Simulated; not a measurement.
# Tl2Br2Rh4Si4Nb4, r2SCAN: a self-consistent calculation at fixed positions

Program: an electronic-structure code (development build), plane waves with its own PAW datasets. The cell is a stack of two films. It was generated, and needn't be a real material.

## Input

Lengths are in Å, energies in eV and positions fractional. Keys for the starting density, mixing and convergence are left out.

```yaml
crystal:
  lattice:
    - [6.053774, -0.013831, -0.007756]
    - [-0.008897, 3.885638, 0.009493]
    - [-0.017716, 0.033711, 13.845567]
  atoms:
    - { symbol: Tl, position: [0.559419, 0.885389, 0.095448] }
    - { symbol: Tl, position: [0.05409, 0.924039, 0.273148] }
    - { symbol: Br, position: [0.074592, 0.36447, 0.097515] }
    - { symbol: Br, position: [0.592996, 0.417826, 0.302311] }
    - { symbol: Rh, position: [0.793319, 0.010628, 0.731258] }
    - { symbol: Rh, position: [0.998014, 0.411334, 0.43821] }
    - { symbol: Rh, position: [0.251267, 0.978413, 0.940677] }
    - { symbol: Rh, position: [0.463018, 0.41396, 0.659156] }
    - { symbol: Si, position: [0.392693, 0.030841, 0.784001] }
    - { symbol: Si, position: [0.328051, 0.478812, 0.490861] }
    - { symbol: Si, position: [0.892648, 0.942641, 0.900539] }
    - { symbol: Si, position: [0.852891, 0.570735, 0.611787] }
    - { symbol: Nb, position: [0.636293, 0.084472, 0.523037] }
    - { symbol: Nb, position: [0.104622, 0.498004, 0.785071] }
    - { symbol: Nb, position: [0.101325, 0.981087, 0.590962] }
    - { symbol: Nb, position: [0.658369, 0.492506, 0.873397] }
kpoints:
  mp_grid: { grid: [3, 5, 2], shift: [0.0, 0.5, 0.0] }
magnetization:
  spin_polarized: false
scf:
  occupations: { method: cold, width: 0.1496 }
  lower_state_search: "off"
hamiltonian:
  pseudopotentials: { kind: paw }
  xc: r2scan
basis:
  ecutwfc: 500
```

## Result

- Free energy: -74977.4994 eV per cell, -4686.0937 eV per atom (its zero depends on the PAW datasets)
- Energy extrapolated to zero smearing: -74977.4948 eV per cell
- Valence electrons: 176
- k-points at the start of the run: 16
- Spin: not polarised

Electrons near each atom are the smooth valence density's integral over a sphere (radii in Å: Tl 1.40, Br 1.40, Rh 1.40, Si 1.40, Nb 1.40). The spheres may overlap, only waves up to 11 Å⁻¹ are summed, and the values aren't ionic charges.

| Atom | Electrons |
|---|---|
| Tl 1 | 11.19 |
| Tl 2 | 11.18 |
| Br 3 | 6.05 |
| Br 4 | 6.02 |
| Rh 5 | 16.62 |
| Rh 6 | 16.41 |
| Rh 7 | 16.36 |
| Rh 8 | 16.57 |
| Si 9 | 3.88 |
| Si 10 | 3.89 |
| Si 11 | 4.03 |
| Si 12 | 4.13 |
| Nb 13 | 11.37 |
| Nb 14 | 11.29 |
| Nb 15 | 11.49 |
| Nb 16 | 11.38 |

Long-wave Fourier components of the smooth valence density, as its integral over the cell times exp(-iG·r), in electrons:

| h k l | d, Å | Re | Im |
|---|---|---|---|
| 0 0 1 | 13.845 | -13.2 | 38.4 |
| 0 0 2 | 6.923 | -1.68 | -1.39 |
| 1 0 0 | 6.054 | 9.59 | 0.97 |
| 1 0 -1 | 5.552 | -7.28 | -0.45 |
| 1 0 1 | 5.542 | -16.1 | -17.5 |
| 0 0 3 | 4.615 | 0.13 | 0.84 |
| 1 0 -2 | 4.563 | -6.26 | -28.1 |
| 1 0 2 | 4.551 | -0.85 | 7.14 |
| 0 1 0 | 3.886 | 10.3 | -10.9 |
| 0 1 1 | 3.746 | 18.3 | 15.7 |
| 0 1 -1 | 3.736 | 5.45 | 17.7 |
| 1 0 -3 | 3.675 | -23.1 | -2.19 |
| 1 0 3 | 3.666 | 7.96 | -17.0 |
| 0 0 4 | 3.461 | 1.12 | 5.77 |

This state isn't known to be the ground state.
